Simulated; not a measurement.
# Nd4Pb2Zn10, r2SCAN: a self-consistent calculation at fixed positions

Program: an electronic-structure code (development build), plane waves with its own PAW datasets. The cell is strained, with displaced atoms. It was generated, and needn't be a real material.

## Input

Lengths are in Å, energies in eV and positions fractional. Keys for the starting density, mixing and convergence are left out.

```yaml
crystal:
  lattice:
    - [4.244977, 0.102189, -0.048156]
    - [1.932038, -8.173353, 0.018988]
    - [0.098472, 0.047252, -8.898646]
  atoms:
    - { symbol: Nd, position: [0.76454, 0.405866, 0.752673] }
    - { symbol: Nd, position: [0.219244, 0.58666, 0.246538] }
    - { symbol: Nd, position: [0.020651, 0.995442, 0.998546] }
    - { symbol: Nd, position: [0.995109, 0.002523, 0.495913] }
    - { symbol: Pb, position: [0.464429, 0.116182, 0.747892] }
    - { symbol: Pb, position: [0.544659, 0.903031, 0.249583] }
    - { symbol: Zn, position: [0.191601, 0.612438, 0.889203] }
    - { symbol: Zn, position: [0.845197, 0.377618, 0.395936] }
    - { symbol: Zn, position: [0.854001, 0.373863, 0.104124] }
    - { symbol: Zn, position: [0.187049, 0.628529, 0.604436] }
    - { symbol: Zn, position: [0.324441, 0.327237, 0.99131] }
    - { symbol: Zn, position: [0.652201, 0.681349, 0.480966] }
    - { symbol: Zn, position: [0.672101, 0.668865, 0.015355] }
    - { symbol: Zn, position: [0.334013, 0.325276, 0.518487] }
    - { symbol: Zn, position: [0.604431, 0.782648, 0.745481] }
    - { symbol: Zn, position: [0.375944, 0.229987, 0.259246] }
kpoints:
  mp_grid: { grid: [4, 3, 2], shift: [0.0, 0.0, 0.5] }
magnetization:
  spin_polarized: false
scf:
  occupations: { method: fermi_dirac }
  lower_state_search: standard
hamiltonian:
  pseudopotentials: { kind: paw }
  xc: r2scan
basis:
  ecutwfc: 500
```

## Result

- Free energy: -86473.6906 eV per cell, -5404.6057 eV per atom (its zero depends on the PAW datasets)
- Energy extrapolated to zero smearing: -86472.9681 eV per cell
- Valence electrons: 204
- k-points at the start of the run: 12
- Spin: not polarised

Electrons near each atom are the smooth valence density's integral over a sphere (radii in Å: Nd 1.40, Pb 1.40, Zn 1.40). The spheres may overlap, only waves up to 11 Å⁻¹ are summed, and the values aren't ionic charges.

| Atom | Electrons |
|---|---|
| Nd 1 | 11.64 |
| Nd 2 | 11.61 |
| Nd 3 | 11.48 |
| Nd 4 | 11.50 |
| Pb 5 | 12.39 |
| Pb 6 | 12.34 |
| Zn 7 | 11.57 |
| Zn 8 | 11.58 |
| Zn 9 | 11.67 |
| Zn 10 | 11.55 |
| Zn 11 | 11.69 |
| Zn 12 | 11.56 |
| Zn 13 | 11.53 |
| Zn 14 | 11.63 |
| Zn 15 | 11.35 |
| Zn 16 | 11.45 |

Long-wave Fourier components of the smooth valence density, as its integral over the cell times exp(-iG·r), in electrons:

| h k l | d, Å | Re | Im |
|---|---|---|---|
| 0 0 1 | 8.897 | -0.84 | -0.32 |
| 0 1 0 | 8.217 | -25.9 | -2.01 |
| 0 1 -1 | 6.066 | 7.67 | -0.10 |
| 0 1 1 | 6.007 | -11.2 | -0.56 |
| 0 0 2 | 4.448 | 8.29 | 0.24 |
| 1 0 0 | 4.154 | -14.2 | -4.00 |
| 0 2 0 | 4.109 | -9.96 | 1.91 |
| 1 1 0 | 4.060 | -18.6 | -0.57 |
| 0 1 -2 | 3.928 | -10.8 | 0.73 |
| 0 1 2 | 3.896 | -9.31 | 0.77 |
| 1 0 1 | 3.799 | 1.36 | -4.88 |
| 0 2 -1 | 3.744 | -13.7 | 2.19 |
| 1 0 -1 | 3.729 | 2.90 | 3.03 |
| 1 1 1 | 3.720 | -6.68 | 3.42 |

This state isn't known to be the ground state.
